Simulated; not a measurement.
# Cu2Mn4S8, a composed functional: a self-consistent calculation at fixed positions

Program: an electronic-structure code (development build), plane waves with its own PAW datasets. The cell is a known structure type with other elements put in, at an estimated volume. It was generated, and needn't be a real material.

## Input

Lengths are in Å, energies in eV and positions fractional. Keys for the starting density, mixing and convergence are left out.

```yaml
crystal:
  lattice:
    - [0.0, 4.86417192, 4.86417192]
    - [4.86417192, 0.0, 4.86417192]
    - [4.86417192, 4.86417192, 0.0]
  atoms:
    - { symbol: Cu, position: [0.125, 0.125, 0.125] }
    - { symbol: Cu, position: [0.875, 0.875, 0.875] }
    - { symbol: Mn, position: [0.5, 0.5, 0.5] }
    - { symbol: Mn, position: [0.0, 0.5, 0.5] }
    - { symbol: Mn, position: [0.5, 0.5, 0.0] }
    - { symbol: Mn, position: [0.5, 0.0, 0.5] }
    - { symbol: S, position: [0.259, 0.259, 0.259] }
    - { symbol: S, position: [0.277, 0.741, 0.741] }
    - { symbol: S, position: [0.259, 0.259, 0.723] }
    - { symbol: S, position: [0.741, 0.277, 0.741] }
    - { symbol: S, position: [0.723, 0.259, 0.259] }
    - { symbol: S, position: [0.741, 0.741, 0.741] }
    - { symbol: S, position: [0.259, 0.723, 0.259] }
    - { symbol: S, position: [0.741, 0.741, 0.277] }
kpoints:
  mp_grid: { grid: [3, 3, 3], shift: [0.0, 0.0, 0.0] }
magnetization:
  spin_polarized: false
scf:
  occupations: { method: fermi_dirac, width: 0.0707 }
  lower_state_search: "off"
hamiltonian:
  pseudopotentials: { kind: paw }
  xc: { exchange: rpw86, correlation: pbe }
basis:
  ecutwfc: 420
```

## Result

- Free energy: -36334.5726 eV per cell, -2595.3266 eV per atom (its zero depends on the PAW datasets)
- Energy extrapolated to zero smearing: -36334.3344 eV per cell
- Valence electrons: 146
- k-points at the start of the run: 4
- Spin: not polarised

Electrons near each atom are the smooth valence density's integral over a sphere (radii in Å: Cu 1.40, Mn 1.40, S 1.32). The spheres may overlap, only waves up to 11 Å⁻¹ are summed, and the values aren't ionic charges.

| Atom | Electrons |
|---|---|
| Cu 1 | 18.81 |
| Cu 2 | 18.81 |
| Mn 3 | 14.81 |
| Mn 4 | 14.81 |
| Mn 5 | 14.81 |
| Mn 6 | 14.81 |
| S 7 | 5.46 |
| S 8 | 5.46 |
| S 9 | 5.46 |
| S 10 | 5.46 |
| S 11 | 5.46 |
| S 12 | 5.46 |
| S 13 | 5.46 |
| S 14 | 5.46 |

Long-wave Fourier components of the smooth valence density, as its integral over the cell times exp(-iG·r), in electrons:

| h k l | d, Å | Re | Im |
|---|---|---|---|
| 0 0 1 | 5.617 | -5.16 | 0.00 |
| 0 1 0 | 5.617 | -5.16 | 0.00 |
| 1 0 0 | 5.617 | -5.16 | 0.00 |
| 1 1 1 | 5.617 | 5.16 | 0.00 |
| 0 1 -1 | 3.439 | 30.9 | 0.00 |
| 1 0 -1 | 3.439 | 30.9 | 0.00 |
| 1 1 2 | 3.439 | -30.9 | 0.00 |
| 1 2 1 | 3.439 | -30.9 | 0.00 |
| 1 -1 0 | 3.439 | 30.9 | 0.00 |
| 2 1 1 | 3.439 | -30.9 | 0.00 |
| 0 1 2 | 2.933 | -40.2 | 0.00 |
| 0 2 1 | 2.933 | -40.2 | 0.00 |
| 1 0 2 | 2.933 | -40.2 | 0.00 |
| 1 1 -1 | 2.933 | 40.2 | 0.00 |

This state isn't known to be the ground state.
